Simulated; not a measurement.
# Gd4Mn4Si4, PBE: a self-consistent calculation at fixed positions

Program: an electronic-structure code (development build), plane waves with its own PAW datasets. The cell is strained, with displaced atoms. It was generated, and needn't be a real material.

## Input

Lengths are in Å, energies in eV and positions fractional. Keys for the starting density, mixing and convergence are left out.

```yaml
crystal:
  lattice:
    - [7.969543, 0.023439, 0.036434]
    - [0.01172, 4.034738, 0.043083]
    - [0.032479, 0.076811, 7.004698]
  atoms:
    - { symbol: Gd, position: [0.122194, 0.219985, 0.635727] }
    - { symbol: Gd, position: [0.611132, 0.240955, 0.645983] }
    - { symbol: Gd, position: [0.396086, 0.800186, 0.328834] }
    - { symbol: Gd, position: [0.874701, 0.772218, 0.329703] }
    - { symbol: Mn, position: [0.387788, 0.266291, 0.987338] }
    - { symbol: Mn, position: [0.879323, 0.240703, 0.016392] }
    - { symbol: Mn, position: [0.14973, 0.805116, 0.013009] }
    - { symbol: Mn, position: [0.630242, 0.73561, 0.986944] }
    - { symbol: Si, position: [0.114517, 0.297944, 0.237888] }
    - { symbol: Si, position: [0.613584, 0.282133, 0.209191] }
    - { symbol: Si, position: [0.379092, 0.802533, 0.759228] }
    - { symbol: Si, position: [0.870212, 0.751317, 0.802063] }
kpoints:
  mp_grid: { grid: [3, 5, 3], shift: [0.5, 0.5, 0.5] }
magnetization:
  spin_polarized: false
scf:
  occupations: { method: fermi_dirac }
  lower_state_search: "off"
hamiltonian:
  pseudopotentials: { kind: paw }
  xc: pbe
basis:
  ecutwfc: 420
```

## Result

- Free energy: -55442.7434 eV per cell, -4620.2286 eV per atom (its zero depends on the PAW datasets)
- Energy extrapolated to zero smearing: -55441.0139 eV per cell
- Valence electrons: 148
- k-points at the start of the run: 23
- Spin: not polarised

Electrons near each atom are the smooth valence density's integral over a sphere (radii in Å: Gd 1.40, Mn 1.40, Si 1.40). The spheres may overlap, only waves up to 11 Å⁻¹ are summed, and the values aren't ionic charges.

| Atom | Electrons |
|---|---|
| Gd 1 | 15.92 |
| Gd 2 | 15.96 |
| Gd 3 | 15.98 |
| Gd 4 | 15.96 |
| Mn 5 | 14.55 |
| Mn 6 | 14.57 |
| Mn 7 | 14.45 |
| Mn 8 | 14.67 |
| Si 9 | 3.51 |
| Si 10 | 3.65 |
| Si 11 | 3.55 |
| Si 12 | 3.49 |

Long-wave Fourier components of the smooth valence density, as its integral over the cell times exp(-iG·r), in electrons:

| h k l | d, Å | Re | Im |
|---|---|---|---|
| 1 0 0 | 7.969 | -4.22 | 0.38 |
| 0 0 1 | 7.003 | 22.3 | -3.77 |
| 1 0 1 | 5.285 | 0.22 | -2.65 |
| 1 0 -1 | 5.237 | -2.49 | 3.82 |
| 0 1 0 | 4.034 | 11.2 | -1.20 |
| 2 0 0 | 3.985 | 4.74 | 0.21 |
| 1 1 0 | 3.607 | 1.92 | -6.25 |
| 1 -1 0 | 3.591 | 4.42 | -4.19 |
| 0 1 1 | 3.529 | 29.9 | 1.73 |
| 0 0 2 | 3.502 | 21.0 | -3.67 |
| 2 0 1 | 3.477 | 28.0 | 3.31 |
| 0 1 -1 | 3.463 | -34.0 | 5.00 |
| 2 0 -1 | 3.450 | -37.3 | 5.11 |
| 1 1 1 | 3.238 | 4.68 | -1.40 |

This state isn't known to be the ground state.
